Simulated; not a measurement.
# Pd2Rh2Pr, LDA: a self-consistent calculation at fixed positions

Program: an electronic-structure code (development build), plane waves with its own PAW datasets. The cell is a known structure type with other elements put in, at an estimated volume. It was generated, and needn't be a real material.

## Input

Lengths are in Å, energies in eV and positions fractional. Keys for the starting density, mixing and convergence are left out.

```yaml
crystal:
  lattice:
    - [0.0, 4.170441, 0.0]
    - [4.170441, 0.0, 0.0]
    - [2.08522, 2.08522, -4.881491]
  atoms:
    - { symbol: Pd, position: [0.75, 0.25, 0.5], spin: 1, spin_axis: [1.0, 0.0, 0.0] }
    - { symbol: Pd, position: [0.25, 0.75, 0.5], spin: 1, spin_axis: [-0.5, 0.86602, 0.0] }
    - { symbol: Rh, position: [0.375, 0.375, 0.25], spin: 1, spin_axis: [-0.49999, -0.86603, 0.0] }
    - { symbol: Rh, position: [0.625, 0.625, 0.75], spin: 1, spin_axis: [1.0, 1.0e-05, 0.0] }
    - { symbol: Pr, position: [0.0, 0.0, 0.0], spin: 2, spin_axis: [-0.50002, 0.86602, 0.0] }
kpoints:
  mp_grid: { grid: [5, 5, 4], shift: [0.0, 0.0, 0.0] }
magnetization:
  noncollinear: true
  spin_orbit: false
scf:
  occupations: { method: fermi_dirac }
hamiltonian:
  pseudopotentials: { kind: paw }
  xc: lda
basis:
  ecutwfc: 420
```

## Result

- Free energy: -32998.6240 eV per cell, -6599.7248 eV per atom (its zero depends on the PAW datasets)
- Energy extrapolated to zero smearing: -32998.4147 eV per cell
- Valence electrons: 83
- k-points at the start of the run: 51
- Spin: spinor wavefunctions
- Total spin moment of the cell: about (1.3, 1.1, 0.0) μB

Electrons near each atom are the smooth valence density's integral over a sphere (radii in Å: Pd 1.40, Rh 1.40, Pr 1.40). The spheres may overlap, only waves up to 11 Å⁻¹ are summed, and the values aren't ionic charges. The spin moments are the program's own, under a smooth weight round each atom that overlaps its neighbours', so an atom can show some of a neighbour's spin and they needn't add up to the total.

| Atom | Electrons | Spin moment (x, y, z), μB |
|---|---|---|
| Pd 1 | 17.77 | -0.04, -0.03, 0.00 |
| Pd 2 | 17.77 | -0.04, -0.03, 0.00 |
| Rh 3 | 16.69 | -0.08, -0.06, 0.00 |
| Rh 4 | 16.69 | -0.08, -0.06, 0.00 |
| Pr 5 | 10.42 | 1.38, 1.11, 0.00 |

Long-wave Fourier components of the smooth valence density, as its integral over the cell times exp(-iG·r), in electrons:

| h k l | d, Å | Re | Im |
|---|---|---|---|
| 0 0 1 | 4.881 | -21.1 | 0.00 |
| 0 1 0 | 3.835 | -10.4 | 0.00 |
| 0 1 1 | 3.835 | -10.4 | 0.00 |
| 1 0 0 | 3.835 | -10.4 | 0.00 |
| 1 0 1 | 3.835 | -10.4 | 0.00 |
| 1 1 1 | 2.949 | 3.57 | 0.00 |
| 1 -1 0 | 2.949 | 3.57 | 0.00 |
| 0 1 2 | 2.566 | 17.3 | 0.00 |
| 0 1 -1 | 2.566 | 17.3 | 0.00 |
| 1 0 2 | 2.566 | 17.3 | 0.00 |
| 1 0 -1 | 2.566 | 17.3 | 0.00 |
| 1 1 0 | 2.524 | 24.0 | 0.00 |
| 1 1 2 | 2.524 | 24.0 | 0.00 |
| 1 -1 1 | 2.524 | 24.0 | 0.00 |

This state isn't known to be the ground state. An open f shell has many self-consistent states, and a run often ends in a higher one.
